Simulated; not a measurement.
# Y3Ag3Mg3, a composed functional: a self-consistent calculation at fixed positions

Program: an electronic-structure code (development build), plane waves with its own PAW datasets. The cell is a known structure type with other elements put in, at an estimated volume, with no exact symmetry. It was generated, and needn't be a real material.

## Input

Lengths are in Å, energies in eV and positions fractional. Keys for the starting density, mixing and convergence are left out.

```yaml
crystal:
  lattice:
    - [3.84437201, 6.53627175, 0.01575549]
    - [-3.58013903, 6.38371622, -0.04418795]
    - [0.032378, -0.00886685, 4.25563814]
  atoms:
    - { symbol: "Y", position: [0.56053, 0.44889, 0.510928] }
    - { symbol: "Y", position: [0.367534, 0.030568, 0.492544] }
    - { symbol: "Y", position: [0.017467, 0.552033, 0.4806] }
    - { symbol: Ag, position: [0.32906, 0.312326, 0.986615] }
    - { symbol: Ag, position: [0.654891, 0.700961, 0.008836] }
    - { symbol: Ag, position: [0.020133, 0.988809, 0.551057] }
    - { symbol: Mg, position: [0.247328, 0.697518, 0.013288] }
    - { symbol: Mg, position: [0.726299, 0.011141, 0.972555] }
    - { symbol: Mg, position: [0.974592, 0.252068, 0.037367] }
kpoints:
  mp_grid: { grid: [3, 3, 4], shift: [0.0, 0.5, 0.5] }
magnetization:
  spin_polarized: false
scf:
  occupations: { method: fermi_dirac }
  lower_state_search: "off"
hamiltonian:
  pseudopotentials: { kind: paw }
  xc: { exchange: pbe, correlation: none }
basis:
  ecutwfc: 420
```

## Result

- Free energy: -39687.3889 eV per cell, -4409.7099 eV per atom (its zero depends on the PAW datasets)
- Energy extrapolated to zero smearing: -39687.2450 eV per cell
- Valence electrons: 120
- k-points at the start of the run: 18
- Spin: not polarised

Electrons near each atom are the smooth valence density's integral over a sphere (radii in Å: Y 1.40, Ag 1.40, Mg 1.40). The spheres may overlap, only waves up to 11 Å⁻¹ are summed, and the values aren't ionic charges.

| Atom | Electrons |
|---|---|
| Y 1 | 8.82 |
| Y 2 | 8.91 |
| Y 3 | 8.87 |
| Ag 4 | 18.33 |
| Ag 5 | 18.18 |
| Ag 6 | 18.18 |
| Mg 7 | 9.11 |
| Mg 8 | 9.03 |
| Mg 9 | 9.06 |

Long-wave Fourier components of the smooth valence density, as its integral over the cell times exp(-iG·r), in electrons:

| h k l | d, Å | Re | Im |
|---|---|---|---|
| 1 0 0 | 6.550 | 1.44 | -6.12 |
| 1 1 0 | 6.456 | -1.59 | -0.12 |
| 0 1 0 | 6.322 | 3.11 | -1.09 |
| 0 0 1 | 4.255 | 18.6 | 3.37 |
| 2 1 0 | 3.791 | 29.8 | -4.79 |
| 1 -1 0 | 3.710 | 27.1 | 6.40 |
| 1 2 0 | 3.658 | 21.5 | 3.20 |
| 1 0 1 | 3.587 | -17.7 | 6.42 |
| 1 1 -1 | 3.561 | -14.9 | 0.20 |
| 0 1 -1 | 3.556 | -13.1 | -5.91 |
| 1 0 -1 | 3.550 | -17.8 | 3.63 |
| 1 1 1 | 3.545 | -22.8 | 9.33 |
| 0 1 1 | 3.504 | -11.6 | 5.67 |
| 2 0 0 | 3.275 | 2.49 | -4.17 |

This state isn't known to be the ground state.
